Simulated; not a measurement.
# La2Si3Bi2, a composed functional: a self-consistent calculation at fixed positions

Program: an electronic-structure code (development build), plane waves with its own PAW datasets. The cell is a crystal's, with a point defect. It was generated, and needn't be a real material.

## Input

Lengths are in Å, energies in eV and positions fractional. Keys for the starting density, mixing and convergence are left out.

```yaml
crystal:
  lattice:
    - [2.215782, 3.847181, -0.008315]
    - [-2.254182, 3.86935, 0.000696]
    - [-0.024559, -0.01199, 12.144592]
  atoms:
    - { symbol: La, position: [0.012049, 0.012235, 0.193617] }
    - { symbol: La, position: [0.017866, 0.982684, 0.82474] }
    - { symbol: Si, position: [0.351531, 0.310734, 0.991906] }
    - { symbol: Si, position: [0.679112, 0.669249, 0.002058] }
    - { symbol: Si, position: [0.327527, 0.338331, 0.361327] }
    - { symbol: Bi, position: [0.339398, 0.328058, 0.582668] }
    - { symbol: Bi, position: [0.660061, 0.63458, 0.418698] }
kpoints:
  mp_grid: { grid: [5, 5, 2], shift: [0.5, 0.5, 0.5] }
magnetization:
  spin_polarized: false
scf:
  occupations: { method: fermi_dirac }
  lower_state_search: "off"
hamiltonian:
  pseudopotentials: { kind: paw }
  xc: { exchange: { b88: 0.7, rpw86: 0.3 }, correlation: lyp }
basis:
  ecutwfc: 420
```

## Result

- Free energy: -39359.4077 eV per cell, -5622.7725 eV per atom (its zero depends on the PAW datasets)
- Energy extrapolated to zero smearing: -39359.3078 eV per cell
- Valence electrons: 64
- k-points at the start of the run: 25
- Spin: not polarised

Electrons near each atom are the smooth valence density's integral over a sphere (radii in Å: La 1.40, Si 1.40, Bi 1.40). The spheres may overlap, only waves up to 11 Å⁻¹ are summed, and the values aren't ionic charges.

| Atom | Electrons |
|---|---|
| La 1 | 8.16 |
| La 2 | 8.14 |
| Si 3 | 3.23 |
| Si 4 | 3.23 |
| Si 5 | 3.48 |
| Bi 6 | 12.90 |
| Bi 7 | 13.02 |

Long-wave Fourier components of the smooth valence density, as its integral over the cell times exp(-iG·r), in electrons:

| h k l | d, Å | Re | Im |
|---|---|---|---|
| 0 0 1 | 12.145 | -11.7 | -3.06 |
| 0 0 2 | 6.072 | 7.33 | 4.23 |
| 0 0 3 | 4.048 | -5.82 | 1.46 |
| 0 1 0 | 3.885 | -2.61 | -2.91 |
| 1 1 0 | 3.858 | 0.50 | -0.05 |
| 1 0 0 | 3.851 | -2.22 | -2.60 |
| 0 1 1 | 3.703 | 18.6 | 3.35 |
| 0 1 -1 | 3.697 | 7.11 | 0.78 |
| 1 1 -1 | 3.679 | 17.6 | 0.20 |
| 1 0 -1 | 3.676 | 4.83 | 0.46 |
| 1 1 1 | 3.675 | 0.98 | -1.01 |
| 1 0 1 | 3.666 | 18.8 | 1.02 |
| 0 1 2 | 3.276 | -23.5 | -1.75 |
| 0 1 -2 | 3.268 | -0.82 | 1.12 |

This state isn't known to be the ground state.
